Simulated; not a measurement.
# Pd2Se4S, LDA: a self-consistent calculation at fixed positions

Program: an electronic-structure code (development build), plane waves with its own PAW datasets. The cell is a crystal's, with a point defect. It was generated, and needn't be a real material.

## Input

Lengths are in Å, energies in eV and positions fractional. Keys for the starting density, mixing and convergence are left out.

```yaml
crystal:
  lattice:
    - [5.719664, 3.227773, 0.13176]
    - [-1.945434, 3.295114, 0.014805]
    - [0.079489, 0.06913, 5.168769]
  atoms:
    - { symbol: Pd, position: [0.000621, 0.007259, 0.993079] }
    - { symbol: Pd, position: [0.513598, 0.487515, 0.00035] }
    - { symbol: Se, position: [0.171772, 0.504303, 0.256024] }
    - { symbol: Se, position: [0.670409, 0.996524, 0.249776] }
    - { symbol: Se, position: [0.343912, 0.99331, 0.746673] }
    - { symbol: Se, position: [0.834354, 0.514426, 0.750286] }
    - { symbol: S, position: [0.613832, 0.484953, 0.445609] }
kpoints:
  mp_grid: { grid: [3, 5, 4], shift: [0.0, 0.5, 0.0] }
magnetization:
  spin_polarized: false
scf:
  occupations: { method: cold, width: 0.0994 }
  lower_state_search: "off"
hamiltonian:
  pseudopotentials: { kind: paw }
  xc: lda
basis:
  ecutwfc: 420
```

## Result

- Free energy: -36090.8448 eV per cell, -5155.8350 eV per atom (its zero depends on the PAW datasets)
- Energy extrapolated to zero smearing: -36090.8460 eV per cell
- Valence electrons: 106
- k-points at the start of the run: 31
- Spin: not polarised

Electrons near each atom are the smooth valence density's integral over a sphere (radii in Å: Pd 1.40, Se 1.40, S 1.32). The spheres may overlap, only waves up to 11 Å⁻¹ are summed, and the values aren't ionic charges.

| Atom | Electrons |
|---|---|
| Pd 1 | 17.41 |
| Pd 2 | 17.63 |
| Se 3 | 14.83 |
| Se 4 | 15.46 |
| Se 5 | 14.91 |
| Se 6 | 15.24 |
| S 7 | 5.80 |

Long-wave Fourier components of the smooth valence density, as its integral over the cell times exp(-iG·r), in electrons:

| h k l | d, Å | Re | Im |
|---|---|---|---|
| 1 0 0 | 6.562 | -4.51 | 4.87 |
| 0 0 1 | 5.165 | 25.7 | -0.81 |
| 1 0 1 | 4.141 | 3.00 | 0.56 |
| 1 0 -1 | 3.982 | 2.17 | -1.37 |
| 0 1 0 | 3.826 | -3.42 | 0.22 |
| 1 -1 0 | 3.334 | 4.20 | -3.18 |
| 2 0 0 | 3.281 | 2.61 | -3.62 |
| 1 1 0 | 3.277 | 3.74 | -1.35 |
| 0 1 1 | 3.087 | 1.74 | 0.21 |
| 0 1 -1 | 3.062 | 3.66 | -2.69 |
| 2 0 1 | 2.821 | -15.0 | 2.92 |
| 1 -1 1 | 2.818 | 56.1 | -0.65 |
| 1 1 1 | 2.802 | 55.4 | -1.32 |
| 1 -1 -1 | 2.784 | -14.7 | 0.73 |

This state isn't known to be the ground state.
